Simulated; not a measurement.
# BaMg2Sb2, a composed functional: a self-consistent calculation at fixed positions

Program: an electronic-structure code (development build), plane waves with its own PAW datasets. The cell is a crystal's, with a point defect. It was generated, and needn't be a real material.

## Input

Lengths are in Å, energies in eV and positions fractional. Keys for the starting density, mixing and convergence are left out.

```yaml
crystal:
  lattice:
    - [2.246636, 3.890819, -0.079126]
    - [-2.393927, 3.975857, 0.036787]
    - [-0.196833, -0.041509, 8.274534]
  atoms:
    - { symbol: Ba, position: [0.361934, 0.327795, 0.605138] }
    - { symbol: Mg, position: [0.690062, 0.672011, 0.361431] }
    - { symbol: Sb, position: [0.330074, 0.299397, 0.261331] }
    - { symbol: Sb, position: [0.696627, 0.647944, 0.762908] }
    - { symbol: Mg, position: [0.009737, 0.007636, 0.998938] }
kpoints:
  mp_grid: { grid: [5, 5, 2], shift: [0.5, 0.5, 0.5] }
magnetization:
  spin_polarized: false
scf:
  occupations: { method: cold, width: 0.0597 }
  lower_state_search: "off"
hamiltonian:
  pseudopotentials: { kind: paw }
  xc: { exchange: r2scan, correlation: pbe }
basis:
  ecutwfc: 500
```

## Result

- Free energy: -22814.6870 eV per cell, -4562.9374 eV per atom (its zero depends on the PAW datasets)
- Energy extrapolated to zero smearing: -22814.6870 eV per cell
- Valence electrons: 60
- k-points at the start of the run: 25
- Spin: not polarised

Electrons near each atom are the smooth valence density's integral over a sphere (radii in Å: Ba 1.40, Mg 1.40, Sb 1.40). The spheres may overlap, only waves up to 11 Å⁻¹ are summed, and the values aren't ionic charges.

| Atom | Electrons |
|---|---|
| Ba 1 | 7.65 |
| Mg 2 | 8.96 |
| Sb 3 | 13.34 |
| Sb 4 | 13.33 |
| Mg 5 | 8.50 |

Long-wave Fourier components of the smooth valence density, as its integral over the cell times exp(-iG·r), in electrons:

| h k l | d, Å | Re | Im |
|---|---|---|---|
| 0 0 1 | 8.267 | -3.23 | -1.80 |
| 0 0 2 | 4.133 | -14.4 | 6.23 |
| 0 1 0 | 4.059 | -8.43 | 0.17 |
| 1 1 0 | 3.931 | -12.9 | -3.17 |
| 1 0 0 | 3.928 | -7.31 | 3.59 |
| 0 1 1 | 3.698 | 0.81 | -1.62 |
| 1 0 -1 | 3.615 | 23.0 | -2.80 |
| 0 1 -1 | 3.592 | 21.7 | 1.36 |
| 1 1 -1 | 3.567 | 3.17 | -5.76 |
| 1 1 1 | 3.534 | 20.7 | 2.55 |
| 1 0 1 | 3.485 | 0.69 | 1.06 |
| 0 1 2 | 2.951 | 6.06 | -3.63 |
| 1 0 -2 | 2.917 | 22.6 | -1.34 |
| 1 1 -2 | 2.865 | 9.52 | 6.50 |

This state isn't known to be the ground state.
